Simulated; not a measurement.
# Br3NLi6, PBE: a self-consistent calculation at fixed positions

Program: an electronic-structure code (development build), plane waves with its own PAW datasets. The cell is a known structure type with other elements put in, then strained and with its atoms displaced. It was generated, and needn't be a real material.

## Input

Lengths are in Å, energies in eV and positions fractional. Keys for the starting density, mixing and convergence are left out.

```yaml
crystal:
  lattice:
    - [-0.021629, 4.369145, 4.558856]
    - [4.45217, 0.086249, 4.450977]
    - [4.411054, 4.220151, 0.127365]
  atoms:
    - { symbol: Br, position: [0.007977, 0.007975, 0.98947] }
    - { symbol: Br, position: [0.234774, 0.245284, 0.263362] }
    - { symbol: Br, position: [0.745486, 0.750834, 0.752589] }
    - { symbol: "N", position: [0.501407, 0.505973, 0.503067] }
    - { symbol: Li, position: [0.691579, 0.318536, 0.678947] }
    - { symbol: Li, position: [0.673253, 0.327463, 0.312773] }
    - { symbol: Li, position: [0.320142, 0.680254, 0.323839] }
    - { symbol: Li, position: [0.329923, 0.67549, 0.679404] }
    - { symbol: Li, position: [0.68409, 0.680815, 0.318692] }
    - { symbol: Li, position: [0.314743, 0.320667, 0.680699] }
kpoints:
  mp_grid: { grid: [4, 4, 4], shift: [0.0, 0.5, 0.0] }
magnetization:
  spin_polarized: false
scf:
  occupations: { method: fermi_dirac }
  lower_state_search: "off"
hamiltonian:
  pseudopotentials: { kind: paw }
  xc: pbe
basis:
  ecutwfc: 420
```

## Result

- Free energy: -9968.2126 eV per cell, -996.8213 eV per atom (its zero depends on the PAW datasets)
- Energy extrapolated to zero smearing: -9968.2126 eV per cell
- Valence electrons: 44
- k-points at the start of the run: 32
- Spin: not polarised

Electrons near each atom are the smooth valence density's integral over a sphere (radii in Å: Br 1.40, N 1.02, Li 1.40). The spheres may overlap, only waves up to 11 Å⁻¹ are summed, and the values aren't ionic charges.

| Atom | Electrons |
|---|---|
| Br 1 | 6.12 |
| Br 2 | 6.07 |
| Br 3 | 6.07 |
| N 4 | 5.40 |
| Li 5 | 4.11 |
| Li 6 | 3.76 |
| Li 7 | 4.22 |
| Li 8 | 4.18 |
| Li 9 | 3.95 |
| Li 10 | 3.71 |

Long-wave Fourier components of the smooth valence density, as its integral over the cell times exp(-iG·r), in electrons:

| h k l | d, Å | Re | Im |
|---|---|---|---|
| 1 0 0 | 5.161 | -5.25 | -0.12 |
| 1 1 1 | 5.126 | -5.53 | 0.22 |
| 0 1 0 | 4.990 | -5.61 | -0.05 |
| 0 0 1 | 4.927 | -5.97 | 0.43 |
| 0 1 1 | 4.442 | 6.13 | 0.09 |
| 1 1 0 | 4.436 | 5.98 | -1.65 |
| 1 0 1 | 4.247 | 6.00 | 0.05 |
| 2 1 1 | 3.154 | 12.2 | 0.15 |
| 1 2 1 | 3.147 | 12.4 | -0.59 |
| 1 0 -1 | 3.131 | 12.3 | 0.35 |
| 1 -1 0 | 3.092 | 12.3 | 0.56 |
| 1 1 2 | 3.047 | 11.7 | -0.34 |
| 0 1 -1 | 2.988 | 11.4 | -0.19 |
| 2 1 0 | 2.706 | -1.24 | -0.04 |

This state isn't known to be the ground state.
